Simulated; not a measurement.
# Ce2Se6Cd2Cs2, r2SCAN: a self-consistent calculation at fixed positions

Program: an electronic-structure code (development build), plane waves with its own PAW datasets. The cell is a crystal's, with a point defect. It was generated, and needn't be a real material.

## Input

Lengths are in Å, energies in eV and positions fractional. Keys for the starting density, mixing and convergence are left out.

```yaml
crystal:
  lattice:
    - [4.343468, 0.052713, 0.06517]
    - [2.077092, -7.962206, 0.076398]
    - [-0.169649, 0.063525, -12.086448]
  atoms:
    - { symbol: Ce, position: [0.006601, 0.998561, 0.998479], spin: 1.0 }
    - { symbol: Ce, position: [0.003694, 0.006075, 0.500517], spin: 1.0 }
    - { symbol: Se, position: [0.43551, 0.087382, 0.749209] }
    - { symbol: Cd, position: [0.556585, 0.922895, 0.257536] }
    - { symbol: Cs, position: [0.755404, 0.504215, 0.752247] }
    - { symbol: Cs, position: [0.235722, 0.498541, 0.23994] }
    - { symbol: Se, position: [0.055162, 0.877525, 0.749734] }
    - { symbol: Se, position: [0.933887, 0.127894, 0.24288] }
    - { symbol: Se, position: [0.363197, 0.247841, 0.957544] }
    - { symbol: Se, position: [0.641577, 0.73904, 0.443666] }
    - { symbol: Se, position: [0.621103, 0.741974, 0.051314] }
    - { symbol: Cd, position: [0.34782, 0.267739, 0.547352] }
kpoints:
  mp_grid: { grid: [4, 3, 2], shift: [0.5, 0.5, 0.5] }
magnetization:
  spin_polarized: true
scf:
  occupations: { method: cold, width: 0.2494 }
hamiltonian:
  pseudopotentials: { kind: paw }
  xc: r2scan
basis:
  ecutwfc: 500
```

## Result

- Free energy: -73969.1093 eV per cell, -6164.0924 eV per atom (its zero depends on the PAW datasets)
- Energy extrapolated to zero smearing: -73969.1274 eV per cell
- Valence electrons: 178
- k-points at the start of the run: 12
- Spin: collinear
- Total spin moment of the cell: about 3.3 μB

Electrons near each atom are the smooth valence density's integral over a sphere (radii in Å: Ce 1.40, Se 1.40, Cd 1.40, Cs 1.40). The spheres may overlap, only waves up to 11 Å⁻¹ are summed, and the values aren't ionic charges. The spin moments are the program's own, from other spheres that don't overlap.

| Atom | Electrons | Spin moment, μB |
|---|---|---|
| Ce 1 | 9.21 | 0.97 |
| Ce 2 | 9.27 | 1.17 |
| Se 3 | 14.82 | 0.21 |
| Cd 4 | 18.66 | 0.00 |
| Cs 5 | 6.67 | 0.02 |
| Cs 6 | 6.70 | 0.00 |
| Se 7 | 14.94 | 0.21 |
| Se 8 | 15.05 | -0.01 |
| Se 9 | 15.01 | 0.07 |
| Se 10 | 15.00 | 0.00 |
| Se 11 | 15.01 | -0.02 |
| Cd 12 | 18.77 | 0.04 |

Long-wave Fourier components of the smooth valence density, as its integral over the cell times exp(-iG·r), in electrons:

| h k l | d, Å | Re | Im |
|---|---|---|---|
| 0 0 1 | 12.082 | -2.97 | -4.25 |
| 0 1 0 | 7.987 | 52.3 | -3.21 |
| 0 1 -1 | 6.697 | -12.6 | 5.86 |
| 0 1 1 | 6.628 | 15.4 | -0.15 |
| 0 0 2 | 6.041 | -5.81 | -2.26 |
| 0 1 -2 | 4.844 | -16.7 | -7.00 |
| 0 1 2 | 4.792 | -26.2 | -3.19 |
| 1 0 0 | 4.215 | -23.7 | -3.01 |
| 1 1 0 | 4.164 | -31.7 | -0.24 |
| 0 0 3 | 4.027 | -0.17 | 2.63 |
| 1 0 -1 | 4.012 | -22.5 | -2.41 |
| 0 2 0 | 3.993 | -16.6 | 1.16 |
| 1 1 -1 | 3.975 | 19.8 | -5.75 |
| 1 0 1 | 3.949 | 23.8 | 5.70 |

This state isn't known to be the ground state. An open f shell has many self-consistent states, and a run often ends in a higher one.
